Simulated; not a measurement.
# O6Na4K2B2, a composed functional: a self-consistent calculation at fixed positions

Program: an electronic-structure code (development build), plane waves with its own PAW datasets. The cell is a known structure type with other elements put in, at an estimated volume, with no exact symmetry. It was generated, and needn't be a real material.

## Input

Lengths are in Å, energies in eV and positions fractional. Keys for the starting density, mixing and convergence are left out.

```yaml
crystal:
  lattice:
    - [6.099092, -0.06660186, -0.02026841]
    - [-0.06178223, 5.6689126, 0.04456986]
    - [-0.01868832, 0.04430007, 5.70961704]
  atoms:
    - { symbol: O, position: [0.250698, 0.748847, 0.039182] }
    - { symbol: O, position: [0.74897, 0.249388, 0.96098] }
    - { symbol: Na, position: [0.475961, 0.749832, 0.366231] }
    - { symbol: Na, position: [0.023928, 0.755148, 0.371142] }
    - { symbol: Na, position: [0.975832, 0.254427, 0.629473] }
    - { symbol: Na, position: [0.519658, 0.251599, 0.63336] }
    - { symbol: O, position: [0.252194, 0.962219, 0.654832] }
    - { symbol: O, position: [0.251562, 0.539013, 0.655823] }
    - { symbol: O, position: [0.752527, 0.03147, 0.346625] }
    - { symbol: O, position: [0.746704, 0.466207, 0.347454] }
    - { symbol: K, position: [0.746023, 0.749487, 0.918608] }
    - { symbol: K, position: [0.25223, 0.257506, 0.076641] }
    - { symbol: B, position: [0.250887, 0.753367, 0.797313] }
    - { symbol: B, position: [0.751792, 0.249794, 0.205443] }
kpoints:
  mp_grid: { grid: [3, 3, 3], shift: [0.5, 0.5, 0.5] }
magnetization:
  spin_polarized: false
scf:
  occupations: { method: fermi_dirac, width: 0.041 }
  lower_state_search: "off"
hamiltonian:
  pseudopotentials: { kind: paw }
  xc: { exchange: r2scan, correlation: pbe }
basis:
  ecutwfc: 500
```

## Result

- Free energy: -12778.4397 eV per cell, -912.7457 eV per atom (its zero depends on the PAW datasets)
- Energy extrapolated to zero smearing: -12778.4397 eV per cell
- Valence electrons: 96
- k-points at the start of the run: 14
- Spin: not polarised

Electrons near each atom are the smooth valence density's integral over a sphere (radii in Å: O 0.95, Na 1.40, K 1.40, B 1.15). The spheres may overlap, only waves up to 11 Å⁻¹ are summed, and the values aren't ionic charges.

| Atom | Electrons |
|---|---|
| O 1 | 5.87 |
| O 2 | 5.86 |
| Na 3 | 8.44 |
| Na 4 | 8.43 |
| Na 5 | 8.42 |
| Na 6 | 8.43 |
| O 7 | 5.85 |
| O 8 | 5.82 |
| O 9 | 5.81 |
| O 10 | 5.80 |
| K 11 | 7.84 |
| K 12 | 7.84 |
| B 13 | 4.82 |
| B 14 | 4.57 |

Long-wave Fourier components of the smooth valence density, as its integral over the cell times exp(-iG·r), in electrons:

| h k l | d, Å | Re | Im |
|---|---|---|---|
| 1 0 0 | 6.098 | -0.54 | -0.21 |
| 0 0 1 | 5.709 | -9.52 | 0.29 |
| 0 1 0 | 5.667 | -0.37 | 0.42 |
| 1 -1 0 | 4.197 | -10.3 | 0.33 |
| 1 0 -1 | 4.181 | -9.85 | 0.02 |
| 1 0 1 | 4.154 | 8.89 | -0.27 |
| 1 1 0 | 4.107 | 10.8 | 0.16 |
| 0 1 1 | 4.054 | 11.2 | -0.49 |
| 0 1 -1 | 3.991 | -11.8 | 0.00 |
| 1 -1 -1 | 3.408 | 4.18 | 0.87 |
| 1 -1 1 | 3.356 | 4.84 | 0.00 |
| 1 1 1 | 3.345 | -4.79 | -0.15 |
| 1 1 -1 | 3.323 | -4.80 | 0.66 |
| 2 0 0 | 3.049 | -14.9 | 0.46 |

This state isn't known to be the ground state.
